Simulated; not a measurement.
# Re2In4Si5C, PBE with spin-orbit coupling: a self-consistent calculation at fixed positions

Program: an electronic-structure code (development build), plane waves with its own PAW datasets. The cell is a crystal's, with a point defect. It was generated, and needn't be a real material.

## Input

Lengths are in Å, energies in eV and positions fractional. Keys for the starting density, mixing and convergence are left out.

```yaml
crystal:
  lattice:
    - [3.713507, -0.020071, 0.000261]
    - [-0.052712, 9.681837, 0.061759]
    - [0.00041, 0.037, 5.922677]
  atoms:
    - { symbol: Re, position: [0.023914, 0.61499, 0.962219] }
    - { symbol: Re, position: [0.005978, 0.38154, 0.498354] }
    - { symbol: In, position: [0.551472, 0.060742, 0.018996] }
    - { symbol: In, position: [0.408519, 0.993451, 0.491173] }
    - { symbol: In, position: [0.945309, 0.297683, 0.993165] }
    - { symbol: In, position: [0.041122, 0.729331, 0.558327] }
    - { symbol: Si, position: [0.498379, 0.220656, 0.696679] }
    - { symbol: Si, position: [0.435874, 0.78123, 0.198898] }
    - { symbol: Si, position: [0.437715, 0.446273, 0.22888] }
    - { symbol: Si, position: [0.492192, 0.596799, 0.629611] }
    - { symbol: Si, position: [0.880258, 0.135408, 0.363848] }
    - { symbol: C, position: [0.034016, 0.880417, 0.8352] }
kpoints:
  mp_grid: { grid: [5, 2, 3], shift: [0.0, 0.5, 0.0] }
magnetization:
  noncollinear: true
  spin_orbit: true
scf:
  occupations: { method: gaussian, width: 0.0357 }
hamiltonian:
  pseudopotentials: { kind: paw_fr }
  xc: pbe
total_charge: 1
basis:
  ecutwfc: 420
```

## Result

- Free energy: -47616.8609 eV per cell, -3968.0717 eV per atom (its zero depends on the PAW datasets)
- Energy extrapolated to zero smearing: -47616.8578 eV per cell
- Valence electrons: 105
- k-points at the start of the run: 15
- Spin: spinor wavefunctions, with every site's spin moment under 0.01 μB

Electrons near each atom are the smooth valence density's integral over a sphere (radii in Å: Re 1.40, In 1.40, Si 1.40, C 1.06). The spheres may overlap, only waves up to 11 Å⁻¹ are summed, and the values aren't ionic charges.

| Atom | Electrons |
|---|---|
| Re 1 | 13.31 |
| Re 2 | 13.55 |
| In 3 | 11.63 |
| In 4 | 11.78 |
| In 5 | 11.67 |
| In 6 | 12.06 |
| Si 7 | 3.54 |
| Si 8 | 3.05 |
| Si 9 | 3.40 |
| Si 10 | 3.67 |
| Si 11 | 3.67 |
| C 12 | 3.25 |

Long-wave Fourier components of the smooth valence density, as its integral over the cell times exp(-iG·r), in electrons:

| h k l | d, Å | Re | Im |
|---|---|---|---|
| 0 1 0 | 9.681 | -2.37 | -3.04 |
| 0 0 1 | 5.922 | -1.47 | 5.44 |
| 0 1 1 | 5.081 | -7.52 | -7.90 |
| 0 1 -1 | 5.024 | 4.97 | -2.45 |
| 0 2 0 | 4.840 | -0.20 | -2.91 |
| 0 2 1 | 3.771 | 0.84 | -20.1 |
| 0 2 -1 | 3.725 | -3.40 | -10.0 |
| 1 0 0 | 3.713 | 18.3 | -4.08 |
| 1 -1 0 | 3.480 | -35.7 | -4.06 |
| 1 1 0 | 3.454 | -18.8 | 3.18 |
| 0 3 0 | 3.227 | 26.7 | -7.01 |
| 1 0 1 | 3.146 | 1.62 | 16.9 |
| 1 0 -1 | 3.146 | -0.72 | 1.83 |
| 1 -1 -1 | 3.006 | -10.5 | 4.74 |

This state isn't known to be the ground state.
